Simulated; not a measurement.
# Ni2SrSb2, PBE: a self-consistent calculation at fixed positions

Program: an electronic-structure code (development build), plane waves with its own PAW datasets. The cell is strained, with displaced atoms. It was generated, and needn't be a real material.

## Input

Lengths are in Å, energies in eV and positions fractional. Keys for the starting density, mixing and convergence are left out.

```yaml
crystal:
  lattice:
    - [0.031423, 4.234793, -0.058308]
    - [4.284502, 0.031423, 0.031322]
    - [2.120124, 2.203546, -5.257703]
  atoms:
    - { symbol: Ni, position: [0.747263, 0.263189, 0.489072], spin: 2, spin_axis: [0.34857, 0.36229, -0.86443] }
    - { symbol: Ni, position: [0.229248, 0.760209, 0.495319], spin: 2, spin_axis: [0.34857, 0.36229, -0.86443] }
    - { symbol: Sr, position: [0.991989, 0.034783, 0.9852] }
    - { symbol: Sb, position: [0.370108, 0.383419, 0.252917] }
    - { symbol: Sb, position: [0.617445, 0.602485, 0.78213] }
kpoints:
  mp_grid: { grid: [5, 5, 4], shift: [0.0, 0.5, 0.0] }
magnetization:
  noncollinear: true
  spin_orbit: false
scf:
  occupations: { method: fermi_dirac }
hamiltonian:
  pseudopotentials: { kind: paw }
  xc: pbe
basis:
  ecutwfc: 420
```

## Result

- Free energy: -28193.7302 eV per cell, -5638.7460 eV per atom (its zero depends on the PAW datasets)
- Energy extrapolated to zero smearing: -28193.6894 eV per cell
- Valence electrons: 76
- k-points at the start of the run: 51
- Spin: spinor wavefunctions, with every site's spin moment under 0.01 μB

Electrons near each atom are the smooth valence density's integral over a sphere (radii in Å: Ni 1.38, Sr 1.40, Sb 1.40). The spheres may overlap, only waves up to 11 Å⁻¹ are summed, and the values aren't ionic charges.

| Atom | Electrons |
|---|---|
| Ni 1 | 17.75 |
| Ni 2 | 17.76 |
| Sr 3 | 8.17 |
| Sb 4 | 13.59 |
| Sb 5 | 13.52 |

Long-wave Fourier components of the smooth valence density, as the integral over the cell of the density times exp(-iG·r), in electrons:

| h k l | d, Å | Re | Im |
|---|---|---|---|
| 0 0 1 | 5.242 | -23.0 | -1.15 |
| 0 1 0 | 3.986 | -11.0 | -2.06 |
| 1 0 1 | 3.963 | -11.5 | 1.90 |
| 0 1 1 | 3.945 | -9.35 | 0.21 |
| 1 0 0 | 3.889 | -7.45 | -0.15 |
| 1 1 1 | 3.034 | -4.82 | -2.19 |
| 1 -1 0 | 2.989 | -4.90 | -2.89 |
| 1 0 2 | 2.732 | 13.6 | -0.66 |
| 0 1 -1 | 2.728 | 13.7 | 0.07 |
| 0 1 2 | 2.688 | 15.0 | -1.93 |
| 1 0 -1 | 2.660 | 11.9 | 1.29 |
| 1 1 2 | 2.636 | 30.5 | 2.42 |
| 1 -1 1 | 2.630 | 31.4 | 6.01 |
| 0 0 2 | 2.621 | 13.8 | 6.64 |

This state isn't known to be the ground state.
